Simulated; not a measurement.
# I2Cd4As6, PBE: a self-consistent calculation at fixed positions

Program: an electronic-structure code (development build), plane waves with its own PAW datasets. The cell is a slab in vacuum. It was generated, and needn't be a real material.

## Input

Lengths are in Å, energies in eV and positions fractional. Keys for the starting density, mixing and convergence are left out.

```yaml
crystal:
  lattice:
    - [6.396142, 0.0, 0.0]
    - [1.040192, 7.878271, 0.0]
    - [0.0, 0.0, 21.84285395]
  atoms:
    - { symbol: I, position: [0.777894, 0.072899, 0.59895658] }
    - { symbol: I, position: [0.593494, 0.477187, 0.39688703] }
    - { symbol: Cd, position: [0.812483, 0.013155, 0.47041704] }
    - { symbol: Cd, position: [0.108625, 0.513881, 0.38914329] }
    - { symbol: Cd, position: [0.228441, 0.040931, 0.61085671] }
    - { symbol: Cd, position: [0.53453, 0.508844, 0.53134153] }
    - { symbol: As, position: [0.02967, 0.732009, 0.48156361] }
    - { symbol: As, position: [0.119229, 0.206044, 0.44349234] }
    - { symbol: As, position: [0.393051, 0.008488, 0.43960455] }
    - { symbol: As, position: [0.929223, 0.527589, 0.55371877] }
    - { symbol: As, position: [0.23765, 0.32777, 0.54478306] }
    - { symbol: As, position: [0.342696, 0.81596, 0.5240207] }
kpoints:
  mp_grid: { grid: [3, 3, 1], shift: [0.0, 0.0, 0.0] }
magnetization:
  spin_polarized: false
scf:
  occupations: { method: fermi_dirac }
  lower_state_search: "off"
hamiltonian:
  pseudopotentials: { kind: paw }
  xc: pbe
efield:
  axis: 3
  dipole_correction: true
  amplitude: -0.073
basis:
  ecutwfc: 420
```

## Result

- Free energy: -77179.4191 eV per cell, -6431.6183 eV per atom (its zero depends on the PAW datasets)
- Energy extrapolated to zero smearing: -77179.3549 eV per cell
- Valence electrons: 204
- k-points at the start of the run: 5
- Spin: not polarised

Electrons near each atom are the smooth valence density's integral over a sphere (radii in Å: I 1.40, Cd 1.40, As 1.40). The spheres may overlap, only waves up to 11 Å⁻¹ are summed, and the values aren't ionic charges.

| Atom | Electrons |
|---|---|
| I 1 | 15.10 |
| I 2 | 15.08 |
| Cd 3 | 18.79 |
| Cd 4 | 18.62 |
| Cd 5 | 18.67 |
| Cd 6 | 18.82 |
| As 7 | 14.23 |
| As 8 | 14.22 |
| As 9 | 14.20 |
| As 10 | 14.12 |
| As 11 | 14.12 |
| As 12 | 14.18 |

Long-wave Fourier components of the smooth valence density, as its integral over the cell times exp(-iG·r), in electrons:

| h k l | d, Å | Re | Im |
|---|---|---|---|
| 0 0 1 | 21.843 | -182 | -1.22 |
| 0 0 2 | 10.921 | 125 | 1.48 |
| 0 1 0 | 7.878 | -0.55 | -10.1 |
| 0 1 1 | 7.411 | 3.68 | 28.2 |
| 0 1 -1 | 7.411 | -3.44 | -15.1 |
| 0 0 3 | 7.281 | -57.1 | -0.34 |
| 0 1 2 | 6.389 | -3.81 | -24.2 |
| 0 1 -2 | 6.389 | 5.50 | 29.3 |
| 1 0 0 | 6.341 | 14.2 | -24.5 |
| 1 0 1 | 6.090 | -12.2 | 20.3 |
| 1 0 -1 | 6.090 | -11.7 | 21.7 |
| 1 0 2 | 5.484 | 6.93 | -9.74 |
| 1 0 -2 | 5.484 | 5.99 | -14.2 |
| 0 0 4 | 5.461 | 2.40 | -1.90 |

This state isn't known to be the ground state.
